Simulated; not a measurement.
# Sb3Cr2V, HSE06: a self-consistent calculation at fixed positions

Program: an electronic-structure code (development build), plane waves with its own PAW datasets. The cell is a known structure type with other elements put in, at an estimated volume. It was generated, and needn't be a real material.

## Input

Lengths are in Å, energies in eV and positions fractional. Keys for the starting density, mixing and convergence are left out.

```yaml
crystal:
  lattice:
    - [3.92266933, 0.0, 0.0]
    - [0.0, 3.92266933, 0.0]
    - [0.0, 0.0, 8.64200935]
  atoms:
    - { symbol: Sb, position: [0.0, 0.5, 0.3835] }
    - { symbol: Sb, position: [0.5, 0.0, 0.6165] }
    - { symbol: Cr, position: [0.0, 0.5, 0.7315], spin: 3.0 }
    - { symbol: Cr, position: [0.5, 0.0, 0.2685], spin: -3.0 }
    - { symbol: Sb, position: [0.5, 0.5, 0.0] }
    - { symbol: V, position: [0.0, 0.0, 0.0], spin: 2.0 }
kpoints:
  mp_grid: { grid: [3, 3, 1], shift: [0, 0, 0] }
magnetization:
  spin_polarized: true
scf:
  occupations: { method: fermi_dirac }
hamiltonian:
  pseudopotentials: { kind: paw }
  xc: hse06
basis:
  ecutwfc: 420
```

## Result

The hybrid ran on the mesh above. Its free energy and density were then corrected to a 5×5×2 mesh, by adding the change that a PBE run showed between the two meshes.

- Free energy: -29130.5332 eV per cell, -4855.0889 eV per atom (its zero depends on the PAW datasets)
- Valence electrons: 86
- k-points at the start of the run: 4
- Spin: collinear
- Total spin moment of the cell: about 3.0 μB

Electrons near each atom are the smooth valence density's integral over a sphere (radii in Å: Sb 1.40, Cr 1.40, V 1.40). The spheres may overlap, only waves up to 11 Å⁻¹ are summed, and the values aren't ionic charges. The spin moments are the program's own, from other spheres that don't overlap.

| Atom | Electrons | Spin moment, μB |
|---|---|---|
| Sb 1 | 13.01 | 0.08 |
| Sb 2 | 13.02 | -0.11 |
| Cr 3 | 13.00 | 3.94 |
| Cr 4 | 13.00 | -3.92 |
| Sb 5 | 13.27 | -0.06 |
| V 6 | 11.92 | 2.59 |

Long-wave Fourier components of the smooth valence density, as its integral over the cell times exp(-iG·r), in electrons:

| h k l | d, Å | Re | Im |
|---|---|---|---|
| 0 0 1 | 8.642 | 2.34 | 0.00 |
| 0 0 2 | 4.321 | 1.96 | -0.04 |
| 0 1 0 | 3.923 | -0.95 | 0.00 |
| 1 0 0 | 3.923 | -0.94 | 0.00 |
| 0 1 1 | 3.572 | -0.84 | -7.17 |
| 0 1 -1 | 3.572 | -0.84 | 7.17 |
| 1 0 1 | 3.572 | -0.85 | 7.13 |
| 1 0 -1 | 3.572 | -0.85 | -7.13 |
| 0 1 2 | 2.904 | -0.53 | -12.9 |
| 0 1 -2 | 2.904 | -0.53 | 12.9 |
| 1 0 2 | 2.904 | -0.51 | 12.8 |
| 1 0 -2 | 2.904 | -0.51 | -12.8 |
| 0 0 3 | 2.881 | 33.1 | 0.00 |
| 1 1 0 | 2.774 | -18.2 | 0.00 |

This state isn't known to be the ground state.
